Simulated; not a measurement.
# PLiSe4Zn, a composed functional: a self-consistent calculation at fixed positions

Program: an electronic-structure code (development build), plane waves with its own PAW datasets. The cell is a known structure type with other elements put in, then strained and with its atoms displaced. It was generated, and needn't be a real material.

## Input

Lengths are in Å, energies in eV and positions fractional. Keys for the starting density, mixing and convergence are left out.

```yaml
crystal:
  lattice:
    - [0.075641, 6.050883, -0.091352]
    - [5.88569, 0.075641, -0.127035]
    - [3.07934, 3.13422, -4.648631]
  atoms:
    - { symbol: P, position: [0.769729, 0.281666, 0.470871] }
    - { symbol: Li, position: [0.494885, 0.486866, 0.003193] }
    - { symbol: Se, position: [0.451442, 0.960429, 0.727993] }
    - { symbol: Se, position: [0.13458, 0.167107, 0.209628] }
    - { symbol: Se, position: [0.84912, 0.360092, 0.713904] }
    - { symbol: Se, position: [0.680256, 0.588526, 0.245215] }
    - { symbol: Zn, position: [0.96581, 0.005494, 0.992488] }
kpoints:
  mp_grid: { grid: [4, 4, 4], shift: [0.0, 0.0, 0.0] }
magnetization:
  spin_polarized: false
scf:
  occupations: { method: fermi_dirac }
  lower_state_search: "off"
hamiltonian:
  pseudopotentials: { kind: paw }
  xc: { exchange: { rpbe: 0.79, rpw86: 0.21 }, correlation: pbe }
basis:
  ecutwfc: 420
```

## Result

- Free energy: -26220.5124 eV per cell, -3745.7875 eV per atom (its zero depends on the PAW datasets)
- Energy extrapolated to zero smearing: -26220.5123 eV per cell
- Valence electrons: 84
- k-points at the start of the run: 36
- Spin: not polarised

Electrons near each atom are the smooth valence density's integral over a sphere (radii in Å: P 1.39, Li 1.40, Se 1.40, Zn 1.40). The spheres may overlap, only waves up to 11 Å⁻¹ are summed, and the values aren't ionic charges.

| Atom | Electrons |
|---|---|
| P 1 | 6.08 |
| Li 2 | 3.10 |
| Se 3 | 15.47 |
| Se 4 | 15.11 |
| Se 5 | 15.36 |
| Se 6 | 15.59 |
| Zn 7 | 11.42 |

Long-wave Fourier components of the smooth valence density, as its integral over the cell times exp(-iG·r), in electrons:

| h k l | d, Å | Re | Im |
|---|---|---|---|
| 1 0 1 | 5.102 | 5.56 | -13.1 |
| 0 1 1 | 5.033 | 12.1 | 12.0 |
| 1 0 0 | 4.963 | 6.26 | 14.4 |
| 0 1 0 | 4.840 | 6.95 | -15.4 |
| 0 0 1 | 4.535 | 8.03 | -0.10 |
| 1 1 1 | 4.268 | 2.71 | 0.90 |
| 1 -1 0 | 4.165 | 6.47 | -3.94 |
| 1 1 2 | 3.192 | 11.0 | 42.1 |
| 1 -1 -1 | 3.083 | 21.6 | 43.8 |
| 1 -1 1 | 3.053 | 16.2 | -37.9 |
| 1 1 0 | 3.030 | 0.39 | -36.4 |
| 2 0 1 | 3.024 | -25.2 | 11.5 |
| 0 2 1 | 2.940 | -24.4 | 1.97 |
| 1 0 2 | 2.737 | 7.58 | -6.46 |

This state isn't known to be the ground state.
